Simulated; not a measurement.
# Cd2, PBE: a self-consistent calculation at fixed positions

Program: an electronic-structure code (development build), plane waves with its own PAW datasets. The system is an isolated atom, molecule or cluster in a periodic box.

## Input

Lengths are in Å, energies in eV and positions fractional. Keys for the starting density, mixing and convergence are left out.

```yaml
crystal:
  lattice:
    - [6.893526, 0.0, 0.0]
    - [0.0, 8.356937, 0.0]
    - [0.0, 0.0, 9.002073]
  atoms:
    - { symbol: Cd, position: [0.985105, 0.110157, 0.991095] }
    - { symbol: Cd, position: [0.061156, 0.779784, 0.862276] }
kpoints:
  mp_grid: { grid: [1, 1, 1], shift: [0.0, 0.0, 0.0] }
magnetization:
  spin_polarized: false
scf:
  occupations: { method: fermi_dirac }
  lower_state_search: "off"
hamiltonian:
  pseudopotentials: { kind: paw }
  xc: pbe
basis:
  ecutwfc: 420
```

## Result

- Free energy: -16507.3657 eV per cell, -8253.6829 eV per atom (its zero depends on the PAW datasets)
- Energy extrapolated to zero smearing: -16507.3657 eV per cell
- Valence electrons: 40
- k-points at the start of the run: 1
- Spin: not polarised

Electrons near each atom are the smooth valence density's integral over a sphere (radii in Å: Cd 1.40). The spheres may overlap, only waves up to 11 Å⁻¹ are summed, and the values aren't ionic charges.

| Atom | Electrons |
|---|---|
| Cd 1 | 18.62 |
| Cd 2 | 18.62 |

Long-wave Fourier components of the smooth valence density, as its integral over the cell times exp(-iG·r), in electrons:

| h k l | d, Å | Re | Im |
|---|---|---|---|
| 0 0 1 | 9.002 | 31.2 | 15.5 |
| 0 1 0 | 8.357 | 18.0 | 6.48 |
| 1 0 0 | 6.894 | 35.2 | -5.16 |
| 0 1 1 | 6.125 | 3.13 | 3.27 |
| 0 1 -1 | 6.125 | 28.8 | -3.32 |
| 1 0 1 | 5.473 | 32.8 | 10.7 |
| 1 0 -1 | 5.473 | 23.0 | -15.9 |
| 1 1 0 | 5.318 | 23.7 | 4.82 |
| 1 -1 0 | 5.318 | 8.85 | -4.73 |
| 1 1 1 | 4.579 | 9.39 | 7.31 |
| 1 1 -1 | 4.579 | 29.6 | -7.89 |
| 1 -1 1 | 4.579 | 21.4 | -0.65 |
| 1 -1 -1 | 4.579 | -2.14 | 3.00 |
| 0 0 2 | 4.501 | 13.8 | 18.1 |

This state isn't known to be the ground state.
